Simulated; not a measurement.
# Ag2ErIn, r2SCAN: a self-consistent calculation at fixed positions

Program: an electronic-structure code (development build), plane waves with its own PAW datasets. The cell is a slab in vacuum. It was generated, and needn't be a real material.

## Input

Lengths are in Å, energies in eV and positions fractional. Keys for the starting density, mixing and convergence are left out.

```yaml
crystal:
  lattice:
    - [4.790137, 0.0, 0.0]
    - [-2.336687, 4.258634, 0.0]
    - [0.0, 0.0, 11.632606]
  atoms:
    - { symbol: Ag, position: [0.464907, 0.586166, 0.290445] }
    - { symbol: Ag, position: [0.140783, 0.887103, 0.12864] }
    - { symbol: Er, position: [0.821096, 0.25296, 0.213493] }
    - { symbol: In, position: [0.440674, 0.542557, 0.034222] }
kpoints:
  mp_grid: { grid: [4, 4, 1], shift: [0.5, 0.5, 0.0] }
magnetization:
  spin_polarized: false
scf:
  occupations: { method: gaussian, width: 0.178 }
  lower_state_search: standard
hamiltonian:
  pseudopotentials: { kind: paw }
  xc: r2scan
basis:
  ecutwfc: 500
```

## Result

- Free energy: -32914.7534 eV per cell, -8228.6883 eV per atom (its zero depends on the PAW datasets)
- Energy extrapolated to zero smearing: -32914.6094 eV per cell
- Valence electrons: 73
- k-points at the start of the run: 8
- Spin: not polarised

Electrons near each atom are the smooth valence density's integral over a sphere (radii in Å: Ag 1.40, Er 1.40, In 1.40). The spheres may overlap, only waves up to 11 Å⁻¹ are summed, and the values aren't ionic charges.

| Atom | Electrons |
|---|---|
| Ag 1 | 18.08 |
| Ag 2 | 18.11 |
| Er 3 | 19.99 |
| In 4 | 11.35 |

Long-wave Fourier components of the smooth valence density, as its integral over the cell times exp(-iG·r), in electrons:

| h k l | d, Å | Re | Im |
|---|---|---|---|
| 0 0 1 | 11.633 | 25.1 | -54.5 |
| 0 0 2 | 5.816 | -22.8 | -21.8 |
| 0 1 0 | 4.259 | -11.1 | 3.16 |
| 1 0 0 | 4.199 | -6.63 | -3.17 |
| 1 -1 0 | 4.151 | 2.64 | 8.00 |
| 0 1 1 | 3.999 | 0.83 | 9.74 |
| 0 1 -1 | 3.999 | 3.62 | -3.14 |
| 1 0 1 | 3.950 | 5.94 | -4.89 |
| 1 0 -1 | 3.950 | 0.95 | -8.93 |
| 1 -1 1 | 3.909 | 7.84 | -2.77 |
| 1 -1 -1 | 3.909 | -6.38 | -8.94 |
| 0 0 3 | 3.877 | -4.39 | 8.48 |
| 0 1 2 | 3.436 | 2.23 | -3.17 |
| 0 1 -2 | 3.436 | 3.34 | 22.1 |

This state isn't known to be the ground state.
